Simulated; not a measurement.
# O6CaBa2W, r2SCAN: a self-consistent calculation at fixed positions

Program: an electronic-structure code (development build), plane waves with its own PAW datasets. The cell is strained, with displaced atoms. It was generated, and needn't be a real material.

## Input

Lengths are in Å, energies in eV and positions fractional. Keys for the starting density, mixing and convergence are left out.

```yaml
crystal:
  lattice:
    - [-0.064329, 6.087812, 0.026849]
    - [6.07123, -0.064329, 0.05032]
    - [2.967823, 2.992732, -4.214572]
  atoms:
    - { symbol: O, position: [0.275925, 0.209279, 0.999686] }
    - { symbol: O, position: [0.216935, 0.733826, 0.991827] }
    - { symbol: O, position: [0.727479, 0.786843, 0.998617] }
    - { symbol: O, position: [0.784903, 0.280265, 0.001634] }
    - { symbol: Ca, position: [0.493181, 0.50369, 0.99742] }
    - { symbol: Ba, position: [0.748201, 0.246005, 0.505475] }
    - { symbol: Ba, position: [0.245321, 0.743334, 0.509038] }
    - { symbol: W, position: [0.008404, 0.001278, 0.995901] }
    - { symbol: O, position: [0.225186, 0.227168, 0.551758] }
    - { symbol: O, position: [0.774768, 0.780676, 0.446022] }
kpoints:
  mp_grid: { grid: [4, 4, 4], shift: [0.0, 0.0, 0.0] }
magnetization:
  spin_polarized: false
scf:
  occupations: { method: fermi_dirac }
  lower_state_search: "off"
hamiltonian:
  pseudopotentials: { kind: paw }
  xc: r2scan
basis:
  ecutwfc: 500
```

## Result

- Free energy: -27573.0417 eV per cell, -2757.3042 eV per atom (its zero depends on the PAW datasets)
- Energy extrapolated to zero smearing: -27573.0417 eV per cell
- Valence electrons: 80
- k-points at the start of the run: 36
- Spin: not polarised

Electrons near each atom are the smooth valence density's integral over a sphere (radii in Å: O 0.95, Ca 1.40, Ba 1.40, W 1.40). The spheres may overlap, only waves up to 11 Å⁻¹ are summed, and the values aren't ionic charges.

| Atom | Electrons |
|---|---|
| O 1 | 5.69 |
| O 2 | 5.68 |
| O 3 | 5.66 |
| O 4 | 5.64 |
| Ca 5 | 8.81 |
| Ba 6 | 7.33 |
| Ba 7 | 7.33 |
| W 8 | 12.68 |
| O 9 | 5.74 |
| O 10 | 5.73 |

Long-wave Fourier components of the smooth valence density, as the integral over the cell of the density times exp(-iG·r), in electrons:

| h k l | d, Å | Re | Im |
|---|---|---|---|
| 0 1 0 | 4.980 | 5.51 | 0.15 |
| 1 0 0 | 4.971 | 5.18 | -0.80 |
| 1 0 1 | 4.928 | 5.61 | -0.62 |
| 0 1 1 | 4.902 | 5.10 | 0.27 |
| 1 -1 0 | 4.344 | 15.4 | -0.18 |
| 1 1 1 | 4.253 | 15.4 | -0.74 |
| 0 0 1 | 4.253 | 17.0 | 1.07 |
| 1 -1 1 | 3.047 | 10.6 | -1.04 |
| 2 0 1 | 3.043 | 12.0 | 0.11 |
| 1 1 0 | 3.035 | 10.6 | -0.19 |
| 0 2 1 | 3.035 | 12.2 | 0.01 |
| 1 -1 -1 | 3.031 | 10.4 | -0.55 |
| 1 1 2 | 2.980 | 10.1 | -0.12 |
| 1 -2 0 | 2.616 | 8.09 | -0.72 |

This state isn't known to be the ground state.
